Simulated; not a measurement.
# F6CrCs2, PBE: a self-consistent calculation at fixed positions

Program: an electronic-structure code (development build), plane waves with its own PAW datasets. The cell is strained, with displaced atoms. It was generated, and needn't be a real material.

## Input

Lengths are in Å, energies in eV and positions fractional. Keys for the starting density, mixing and convergence are left out.

```yaml
crystal:
  lattice:
    - [-0.043175, 4.512131, 4.550506]
    - [4.585108, 0.013343, 4.493988]
    - [4.540776, 4.41128, 0.057676]
  atoms:
    - { symbol: F, position: [0.82951, 0.184184, 0.188337] }
    - { symbol: F, position: [0.151702, 0.802967, 0.223891] }
    - { symbol: F, position: [0.207786, 0.802594, 0.774264] }
    - { symbol: F, position: [0.82085, 0.166007, 0.810301] }
    - { symbol: F, position: [0.185192, 0.207264, 0.804052] }
    - { symbol: F, position: [0.821953, 0.785322, 0.203444] }
    - { symbol: Cr, position: [0.010418, 0.997711, 0.990232] }
    - { symbol: Cs, position: [0.235046, 0.235714, 0.276952] }
    - { symbol: Cs, position: [0.75018, 0.763661, 0.723264] }
kpoints:
  mp_grid: { grid: [4, 4, 4], shift: [0.5, 0.0, 0.0] }
magnetization:
  spin_polarized: false
scf:
  occupations: { method: fermi_dirac }
  lower_state_search: "off"
hamiltonian:
  pseudopotentials: { kind: paw }
  xc: pbe
basis:
  ecutwfc: 420
```

## Result

- Free energy: -19575.5760 eV per cell, -2175.0640 eV per atom (its zero depends on the PAW datasets)
- Energy extrapolated to zero smearing: -19575.3925 eV per cell
- Valence electrons: 74
- k-points at the start of the run: 32
- Spin: not polarised

Electrons near each atom are the smooth valence density's integral over a sphere (radii in Å: F 0.96, Cr 1.40, Cs 1.40). The spheres may overlap, only waves up to 11 Å⁻¹ are summed, and the values aren't ionic charges.

| Atom | Electrons |
|---|---|
| F 1 | 6.76 |
| F 2 | 6.80 |
| F 3 | 6.71 |
| F 4 | 6.81 |
| F 5 | 6.76 |
| F 6 | 6.74 |
| Cr 7 | 16.89 |
| Cs 8 | 6.69 |
| Cs 9 | 6.69 |

Long-wave Fourier components of the smooth valence density, as its integral over the cell times exp(-iG·r), in electrons:

| h k l | d, Å | Re | Im |
|---|---|---|---|
| 1 0 0 | 5.286 | 29.2 | -0.87 |
| 1 1 1 | 5.219 | 24.8 | 0.59 |
| 0 1 0 | 5.196 | 26.0 | 1.06 |
| 0 0 1 | 5.129 | 20.6 | 0.62 |
| 0 1 1 | 4.584 | 15.6 | -0.92 |
| 1 1 0 | 4.492 | 15.8 | 0.27 |
| 1 0 1 | 4.453 | 17.2 | -0.91 |
| 1 -1 0 | 3.225 | 12.9 | 0.42 |
| 1 2 1 | 3.209 | 8.95 | 1.76 |
| 1 0 -1 | 3.207 | 9.68 | 3.34 |
| 2 1 1 | 3.204 | 12.6 | -1.51 |
| 1 1 2 | 3.164 | 8.57 | -0.81 |
| 0 1 -1 | 3.123 | 8.95 | -3.45 |
| 1 -1 -1 | 2.773 | 11.0 | 1.73 |

This state isn't known to be the ground state.
